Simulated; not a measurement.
# N6Mg6B2, revPBE: a self-consistent calculation at fixed positions

Program: an electronic-structure code (development build), plane waves with its own PAW datasets. The cell is a known structure type with other elements put in, at an estimated volume, with no exact symmetry. It was generated, and needn't be a real material.

## Input

Lengths are in Å, energies in eV and positions fractional. Keys for the starting density, mixing and convergence are left out.

```yaml
crystal:
  lattice:
    - [1.78643157, 3.01487159, 0.02945816]
    - [-1.74979127, 2.99372278, 0.0287568]
    - [0.00317177, 0.15205401, 15.33783649]
  atoms:
    - { symbol: "N", position: [0.354209, 0.334415, 0.245814] }
    - { symbol: "N", position: [0.656507, 0.655994, 0.748303] }
    - { symbol: "N", position: [0.993306, 0.002378, 0.081221] }
    - { symbol: "N", position: [0.010376, 0.010083, 0.58109] }
    - { symbol: "N", position: [0.018717, 0.980425, 0.413424] }
    - { symbol: "N", position: [0.008, 0.006511, 0.915587] }
    - { symbol: Mg, position: [0.341513, 0.317076, 0.119102] }
    - { symbol: Mg, position: [0.656648, 0.673379, 0.619003] }
    - { symbol: Mg, position: [0.342125, 0.32015, 0.374595] }
    - { symbol: Mg, position: [0.669455, 0.653076, 0.87655] }
    - { symbol: Mg, position: [0.971861, 0.991939, 0.254307] }
    - { symbol: Mg, position: [0.99927, 0.997833, 0.74875] }
    - { symbol: B, position: [0.996636, 0.013064, 0.998654] }
    - { symbol: B, position: [0.973127, 0.029464, 0.50219] }
kpoints:
  mp_grid: { grid: [6, 6, 2], shift: [0.5, 0.0, 0.5] }
magnetization:
  spin_polarized: false
scf:
  occupations: { method: cold, width: 0.1273 }
  lower_state_search: "off"
hamiltonian:
  pseudopotentials: { kind: paw }
  xc: revpbe
basis:
  ecutwfc: 420
```

## Result

- Free energy: -14189.0159 eV per cell, -1013.5011 eV per atom (its zero depends on the PAW datasets)
- Energy extrapolated to zero smearing: -14189.0159 eV per cell
- Valence electrons: 96
- k-points at the start of the run: 36
- Spin: not polarised

Electrons near each atom are the smooth valence density's integral over a sphere (radii in Å: N 1.02, Mg 1.40, B 1.15). The spheres may overlap, only waves up to 11 Å⁻¹ are summed, and the values aren't ionic charges.

| Atom | Electrons |
|---|---|
| N 1 | 5.05 |
| N 2 | 5.03 |
| N 3 | 5.31 |
| N 4 | 5.38 |
| N 5 | 5.18 |
| N 6 | 5.31 |
| Mg 7 | 9.67 |
| Mg 8 | 9.63 |
| Mg 9 | 9.69 |
| Mg 10 | 9.66 |
| Mg 11 | 9.75 |
| Mg 12 | 9.68 |
| B 13 | 5.00 |
| B 14 | 4.83 |

Long-wave Fourier components of the smooth valence density, as its integral over the cell times exp(-iG·r), in electrons:

| h k l | d, Å | Re | Im |
|---|---|---|---|
| 0 0 1 | 15.336 | -0.13 | -0.10 |
| 0 0 2 | 7.668 | -12.2 | 0.30 |
| 0 0 3 | 5.112 | 1.07 | 0.30 |
| 0 0 4 | 3.834 | -11.7 | -2.52 |
| 0 0 5 | 3.067 | -1.20 | 0.79 |
| 1 0 0 | 3.063 | 11.8 | 1.21 |
| 0 1 0 | 3.031 | 14.0 | -0.80 |
| 1 0 1 | 3.010 | -21.3 | 0.80 |
| 1 1 0 | 3.004 | 14.0 | 0.37 |
| 1 0 -1 | 2.998 | 21.5 | -0.49 |
| 0 1 1 | 2.979 | -23.5 | -2.14 |
| 0 1 -1 | 2.968 | 22.1 | 0.07 |
| 1 1 1 | 2.959 | 25.4 | 1.20 |
| 1 1 -1 | 2.937 | -25.6 | -0.55 |

This state isn't known to be the ground state.
